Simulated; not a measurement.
# Cs2CuBrF2, PBE +U: a self-consistent calculation at fixed positions

Program: an electronic-structure code (development build), plane waves with its own PAW datasets. The cell is a known structure type with other elements put in, then strained and with its atoms displaced. It was generated, and needn't be a real material.

## Input

Lengths are in Å, energies in eV and positions fractional. Keys for the starting density, mixing and convergence are left out.

```yaml
crystal:
  lattice:
    - [4.541939, 0.042436, -0.023846]
    - [-2.234219, 3.899863, 0.039886]
    - [-2.313339, 1.359767, 10.428372]
  atoms:
    - { symbol: Cs, position: [0.750621, 0.272744, 0.2103] }
    - { symbol: Cs, position: [0.159652, 0.765482, 0.755235] }
    - { symbol: Cu, position: [0.442536, 0.488199, 0.529842] }
    - { symbol: Br, position: [0.038552, 0.003095, 0.003411] }
    - { symbol: F, position: [0.510484, 0.563692, 0.345761] }
    - { symbol: F, position: [0.57407, 0.394744, 0.685065] }
kpoints:
  mp_grid: { grid: [5, 5, 2], shift: [0.5, 0.5, 0.0] }
magnetization:
  spin_polarized: true
scf:
  occupations: { method: fermi_dirac, width: 0.0214 }
hamiltonian:
  pseudopotentials: { kind: paw }
  xc: pbe
  hubbard:
    projectors: all-electron-ortho-atomic
    sites: [{ species: Cu, l: d, u_eff: 5.89 }]
basis:
  ecutwfc: 420
```

## Result

- Free energy: -22369.9166 eV per cell, -3728.3194 eV per atom (its zero depends on the PAW datasets)
- Energy extrapolated to zero smearing: -22369.9166 eV per cell
- Valence electrons: 58
- k-points at the start of the run: 26
- Spin: collinear, with every site's spin moment under 0.01 μB

Electrons near each atom are the smooth valence density's integral over a sphere (radii in Å: Cs 1.40, Cu 1.40, Br 1.40, F 0.96). The spheres may overlap, only waves up to 11 Å⁻¹ are summed, and the values aren't ionic charges.

| Atom | Electrons |
|---|---|
| Cs 1 | 6.71 |
| Cs 2 | 6.76 |
| Cu 3 | 19.08 |
| Br 4 | 6.12 |
| F 5 | 6.65 |
| F 6 | 6.83 |

Eigenvalues of the Hubbard occupation matrices (spin up; spin down):

- Cu 3 3d: 0.91 1.00 1.00 1.00 1.00; 0.91 1.00 1.00 1.00 1.00

Long-wave Fourier components of the smooth valence density, as its integral over the cell times exp(-iG·r), in electrons:

| h k l | d, Å | Re | Im |
|---|---|---|---|
| 0 0 1 | 10.406 | -15.8 | 4.14 |
| 0 0 2 | 5.203 | 3.20 | -7.54 |
| 1 0 0 | 3.930 | -20.0 | -2.82 |
| 0 1 0 | 3.883 | -22.4 | -2.60 |
| 1 -1 -1 | 3.876 | -24.6 | -5.70 |
| 1 0 -1 | 3.842 | 17.4 | 4.62 |
| 0 1 1 | 3.815 | 21.6 | -1.50 |
| 1 -1 0 | 3.767 | 19.8 | -3.22 |
| 1 0 1 | 3.530 | 29.7 | 3.43 |
| 1 -1 -2 | 3.510 | 24.6 | 9.61 |
| 0 1 -1 | 3.483 | 25.9 | 2.15 |
| 0 0 3 | 3.469 | -0.98 | 3.63 |
| 1 0 -2 | 3.349 | -7.64 | -11.4 |
| 0 1 2 | 3.342 | -12.5 | 4.08 |

This state isn't known to be the ground state.
